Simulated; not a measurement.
# EuSn2Ag2, PBE0: a self-consistent calculation at fixed positions

Program: an electronic-structure code (development build), plane waves with its own PAW datasets. The cell is a known structure type with other elements put in, then strained and with its atoms displaced. It was generated, and needn't be a real material.

## Input

Lengths are in Å, energies in eV and positions fractional. Keys for the starting density, mixing and convergence are left out.

```yaml
crystal:
  lattice:
    - [-0.067836, 4.451057, -0.020713]
    - [4.704878, -0.067836, 0.032976]
    - [2.277107, 2.217623, -5.994191]
  atoms:
    - { symbol: Eu, position: [0.006546, 0.025228, 0.997548], spin: 7.0 }
    - { symbol: Sn, position: [0.397019, 0.372584, 0.228005] }
    - { symbol: Sn, position: [0.616643, 0.622177, 0.757192] }
    - { symbol: Ag, position: [0.763381, 0.256133, 0.499784] }
    - { symbol: Ag, position: [0.251079, 0.747545, 0.512134] }
kpoints:
  mp_grid: { grid: [4, 4, 3], shift: [0, 0, 0] }
magnetization:
  spin_polarized: true
scf:
  occupations: { method: fermi_dirac, width: 0.0391 }
hamiltonian:
  pseudopotentials: { kind: paw }
  xc: pbe0
basis:
  ecutwfc: 420
```

## Result

- Free energy: -36010.3929 eV per cell, -7202.0786 eV per atom (its zero depends on the PAW datasets)
- Energy extrapolated to zero smearing: -36010.3928 eV per cell
- Valence electrons: 83
- k-points at the start of the run: 26
- Spin: collinear
- Total spin moment of the cell: about 7.4 μB

Electrons near each atom are the smooth valence density's integral over a sphere (radii in Å: Eu 1.40, Sn 1.40, Ag 1.40). The spheres may overlap, only waves up to 11 Å⁻¹ are summed, and the values aren't ionic charges. The spin moments are the program's own, from other spheres that don't overlap.

| Atom | Electrons | Spin moment, μB |
|---|---|---|
| Eu 1 | 14.80 | 6.98 |
| Sn 2 | 12.31 | 0.02 |
| Sn 3 | 12.36 | 0.02 |
| Ag 4 | 18.12 | 0.01 |
| Ag 5 | 18.14 | 0.01 |

Long-wave Fourier components of the smooth valence density, as its integral over the cell times exp(-iG·r), in electrons:

| h k l | d, Å | Re | Im |
|---|---|---|---|
| 0 0 1 | 6.000 | -17.5 | 1.59 |
| 0 1 0 | 4.399 | -3.38 | -2.24 |
| 0 1 1 | 4.358 | -4.09 | -2.79 |
| 1 0 1 | 4.184 | -2.23 | -0.37 |
| 1 0 0 | 4.160 | -2.42 | 0.12 |
| 1 -1 0 | 3.281 | 0.95 | 1.11 |
| 1 1 1 | 3.186 | 0.89 | 0.96 |
| 0 1 -1 | 3.068 | 22.1 | -2.00 |
| 0 1 2 | 3.026 | 20.3 | -0.36 |
| 0 0 2 | 3.000 | 18.9 | -3.09 |
| 1 0 2 | 2.987 | 19.1 | 0.54 |
| 1 0 -1 | 2.962 | 16.7 | -1.34 |
| 1 -1 1 | 2.898 | 33.9 | -0.50 |
| 1 -1 -1 | 2.860 | 36.5 | 0.73 |

This state isn't known to be the ground state.
